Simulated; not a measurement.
# Rh2Nb6, a composed functional: a self-consistent calculation at fixed positions

Program: an electronic-structure code (development build), plane waves with its own PAW datasets. The cell is a known structure type with other elements put in, at an estimated volume. It was generated, and needn't be a real material.

## Input

Lengths are in Å, energies in eV and positions fractional. Keys for the starting density, mixing and convergence are left out.

```yaml
crystal:
  lattice:
    - [5.074116, 0.0, 0.0]
    - [0.0, 5.074116, 0.0]
    - [0.0, 0.0, 5.074116]
  atoms:
    - { symbol: Rh, position: [0.0, 0.0, 0.0] }
    - { symbol: Rh, position: [0.5, 0.5, 0.5] }
    - { symbol: Nb, position: [0.25, 0.0, 0.5] }
    - { symbol: Nb, position: [0.5, 0.75, 0.0] }
    - { symbol: Nb, position: [0.75, 0.0, 0.5] }
    - { symbol: Nb, position: [0.5, 0.25, 0.0] }
    - { symbol: Nb, position: [0.0, 0.5, 0.75] }
    - { symbol: Nb, position: [0.0, 0.5, 0.25] }
kpoints:
  mp_grid: { grid: [4, 4, 4], shift: [0.0, 0.0, 0.0] }
magnetization:
  spin_polarized: false
scf:
  occupations: { method: fermi_dirac, width: 0.0286 }
  lower_state_search: "off"
hamiltonian:
  pseudopotentials: { kind: paw }
  xc: { exchange: { b88: 0.7, rpbe: 0.3 }, correlation: pbe }
basis:
  ecutwfc: 420
```

## Result

- Free energy: -40224.6745 eV per cell, -5028.0843 eV per atom (its zero depends on the PAW datasets)
- Energy extrapolated to zero smearing: -40224.6629 eV per cell
- Valence electrons: 112
- k-points at the start of the run: 10
- Spin: not polarised

Electrons near each atom are the smooth valence density's integral over a sphere (radii in Å: Rh 1.40, Nb 1.40). The spheres may overlap, only waves up to 11 Å⁻¹ are summed, and the values aren't ionic charges.

| Atom | Electrons |
|---|---|
| Rh 1 | 16.50 |
| Rh 2 | 16.50 |
| Nb 3 | 11.62 |
| Nb 4 | 11.62 |
| Nb 5 | 11.62 |
| Nb 6 | 11.62 |
| Nb 7 | 11.62 |
| Nb 8 | 11.62 |

Long-wave Fourier components of the smooth valence density, as its integral over the cell times exp(-iG·r), in electrons:

| h k l | d, Å | Re | Im |
|---|---|---|---|
| 0 1 1 | 3.588 | 8.12 | 0.00 |
| 0 1 -1 | 3.588 | 8.12 | 0.00 |
| 1 0 1 | 3.588 | 8.12 | 0.00 |
| 1 0 -1 | 3.588 | 8.12 | 0.00 |
| 1 1 0 | 3.588 | 8.12 | 0.00 |
| 1 -1 0 | 3.588 | 8.12 | 0.00 |
| 0 0 2 | 2.537 | 29.4 | 0.00 |
| 0 2 0 | 2.537 | 29.4 | 0.00 |
| 2 0 0 | 2.537 | 29.4 | 0.00 |
| 0 1 2 | 2.269 | 18.5 | 0.00 |
| 0 1 -2 | 2.269 | 18.5 | 0.00 |
| 0 2 1 | 2.269 | -18.5 | 0.00 |
| 0 2 -1 | 2.269 | -18.5 | 0.00 |
| 1 0 2 | 2.269 | -18.5 | 0.00 |

This state isn't known to be the ground state.
